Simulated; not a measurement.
# S8Sc4Mn2, a composed functional: a self-consistent calculation at fixed positions

Program: an electronic-structure code (development build), plane waves with its own PAW datasets. The cell is strained, with displaced atoms. It was generated, and needn't be a real material.

## Input

Lengths are in Å, energies in eV and positions fractional. Keys for the starting density, mixing and convergence are left out.

```yaml
crystal:
  lattice:
    - [-1.0e-06, 5.274251, 5.274273]
    - [5.274301, -3.4e-05, 5.274306]
    - [5.274451, 5.274434, -0.000184]
  atoms:
    - { symbol: S, position: [0.24937, 0.252655, 0.259919] }
    - { symbol: S, position: [0.263089, 0.745822, 0.738283] }
    - { symbol: S, position: [0.247007, 0.255496, 0.742871] }
    - { symbol: S, position: [0.743465, 0.269507, 0.740664] }
    - { symbol: S, position: [0.735496, 0.258301, 0.246088] }
    - { symbol: S, position: [0.745915, 0.735509, 0.746802] }
    - { symbol: S, position: [0.251025, 0.734953, 0.256832] }
    - { symbol: S, position: [0.752643, 0.74276, 0.250765] }
    - { symbol: Sc, position: [0.490039, 0.509067, 0.496902] }
    - { symbol: Sc, position: [0.988485, 0.504344, 0.508846] }
    - { symbol: Sc, position: [0.485243, 0.499272, 0.008658] }
    - { symbol: Sc, position: [0.513274, 0.995894, 0.504934] }
    - { symbol: Mn, position: [0.123105, 0.115538, 0.128117] }
    - { symbol: Mn, position: [0.882256, 0.876068, 0.867608] }
kpoints:
  mp_grid: { grid: [3, 3, 3], shift: [0.0, 0.0, 0.0] }
magnetization:
  spin_polarized: false
scf:
  occupations: { method: fermi_dirac }
  lower_state_search: "off"
hamiltonian:
  pseudopotentials: { kind: paw }
  xc: { exchange: { b88: 0.28, slater: 0.72 }, correlation: vwn5 }
basis:
  ecutwfc: 420
```

## Result

- Free energy: -23266.2896 eV per cell, -1661.8778 eV per atom (its zero depends on the PAW datasets)
- Energy extrapolated to zero smearing: -23265.9279 eV per cell
- Valence electrons: 122
- k-points at the start of the run: 14
- Spin: not polarised

Electrons near each atom are the smooth valence density's integral over a sphere (radii in Å: S 1.32, Sc 1.40, Mn 1.40). The spheres may overlap, only waves up to 11 Å⁻¹ are summed, and the values aren't ionic charges.

| Atom | Electrons |
|---|---|
| S 1 | 5.36 |
| S 2 | 5.42 |
| S 3 | 5.39 |
| S 4 | 5.39 |
| S 5 | 5.40 |
| S 6 | 5.43 |
| S 7 | 5.44 |
| S 8 | 5.38 |
| Sc 9 | 9.60 |
| Sc 10 | 9.64 |
| Sc 11 | 9.61 |
| Sc 12 | 9.56 |
| Mn 13 | 14.36 |
| Mn 14 | 14.34 |

Long-wave Fourier components of the smooth valence density, as its integral over the cell times exp(-iG·r), in electrons:

| h k l | d, Å | Re | Im |
|---|---|---|---|
| 0 0 1 | 6.090 | -1.47 | 0.34 |
| 0 1 0 | 6.090 | -1.23 | 1.46 |
| 1 0 0 | 6.090 | 0.14 | -0.33 |
| 1 1 1 | 6.090 | 1.60 | -1.09 |
| 1 1 0 | 5.274 | 1.56 | 0.43 |
| 0 1 1 | 5.274 | 0.04 | -0.89 |
| 1 0 1 | 5.274 | -0.20 | -0.24 |
| 0 1 -1 | 3.730 | 23.1 | -0.68 |
| 1 0 -1 | 3.730 | 23.2 | -2.04 |
| 1 1 2 | 3.730 | -23.0 | 0.41 |
| 1 2 1 | 3.729 | -23.2 | -1.88 |
| 1 -1 0 | 3.729 | 23.1 | 0.06 |
| 2 1 1 | 3.729 | -23.0 | 1.51 |
| 1 1 -1 | 3.181 | 28.5 | 1.56 |

This state isn't known to be the ground state.
